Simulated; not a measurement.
# NiCa2N2, PBE with spin-orbit coupling: a self-consistent calculation at fixed positions

Program: an electronic-structure code (development build), plane waves with its own PAW datasets. The cell is strained, with displaced atoms. It was generated, and needn't be a real material.

## Input

Lengths are in Å, energies in eV and positions fractional. Keys for the starting density, mixing and convergence are left out.

```yaml
crystal:
  lattice:
    - [-0.005166, 3.49922, -0.005922]
    - [3.528994, -0.005166, -0.016841]
    - [1.79066, 1.757136, -6.022374]
  atoms:
    - { symbol: Ni, position: [0.987351, 0.007001, 0.993914], spin: 2, spin_axis: [0.27447, 0.26933, -0.92311] }
    - { symbol: Ca, position: [0.398707, 0.362496, 0.313343] }
    - { symbol: Ca, position: [0.662625, 0.634956, 0.712396] }
    - { symbol: "N", position: [0.142516, 0.152948, 0.691734] }
    - { symbol: "N", position: [0.817234, 0.883515, 0.302535] }
kpoints:
  mp_grid: { grid: [5, 5, 3], shift: [0.5, 0.0, 0.0] }
magnetization:
  noncollinear: true
  spin_orbit: true
scf:
  occupations: { method: fermi_dirac }
hamiltonian:
  pseudopotentials: { kind: paw_fr }
  xc: pbe
basis:
  ecutwfc: 420
```

## Result

- Free energy: -10244.5815 eV per cell, -2048.9163 eV per atom (its zero depends on the PAW datasets)
- Energy extrapolated to zero smearing: -10244.5495 eV per cell
- Valence electrons: 48
- k-points at the start of the run: 75
- Spin: spinor wavefunctions
- Total spin moment of the cell: about (1.5, 0.8, 0.0) μB

Electrons near each atom are the smooth valence density's integral over a sphere (radii in Å: Ni 1.38, Ca 1.40, N 1.02). The spheres may overlap, only waves up to 11 Å⁻¹ are summed, and the values aren't ionic charges. The spin moments are the program's own, under a smooth weight round each atom that overlaps its neighbours', so an atom can show some of a neighbour's spin and they needn't add up to the total.

| Atom | Electrons | Spin moment (x, y, z), μB |
|---|---|---|
| Ni 1 | 18.12 | 0.79, 0.44, 0.01 |
| Ca 2 | 8.76 | 0.04, 0.03, 0.00 |
| Ca 3 | 8.65 | 0.03, 0.02, 0.00 |
| N 4 | 4.84 | 0.34, 0.19, 0.00 |
| N 5 | 4.79 | 0.36, 0.20, 0.00 |

Long-wave Fourier components of the smooth valence density, as its integral over the cell times exp(-iG·r), in electrons:

| h k l | d, Å | Re | Im |
|---|---|---|---|
| 0 0 1 | 6.011 | 8.19 | 0.98 |
| 0 1 1 | 3.395 | 11.5 | 0.05 |
| 0 1 0 | 3.377 | 11.1 | -1.29 |
| 1 0 1 | 3.363 | 13.0 | 4.04 |
| 1 0 0 | 3.357 | 9.89 | 3.23 |
| 0 0 2 | 3.005 | -0.89 | 2.33 |
| 0 1 2 | 2.661 | 16.5 | -0.62 |
| 1 0 2 | 2.640 | 16.1 | -2.41 |
| 0 1 -1 | 2.636 | 16.2 | 0.54 |
| 1 0 -1 | 2.631 | 15.8 | -1.15 |
| 1 -1 0 | 2.488 | 26.8 | 1.00 |
| 1 1 1 | 2.481 | 26.7 | -1.34 |
| 1 -1 -1 | 2.303 | 6.45 | 0.67 |
| 1 1 2 | 2.301 | 5.36 | 2.65 |

This state isn't known to be the ground state.
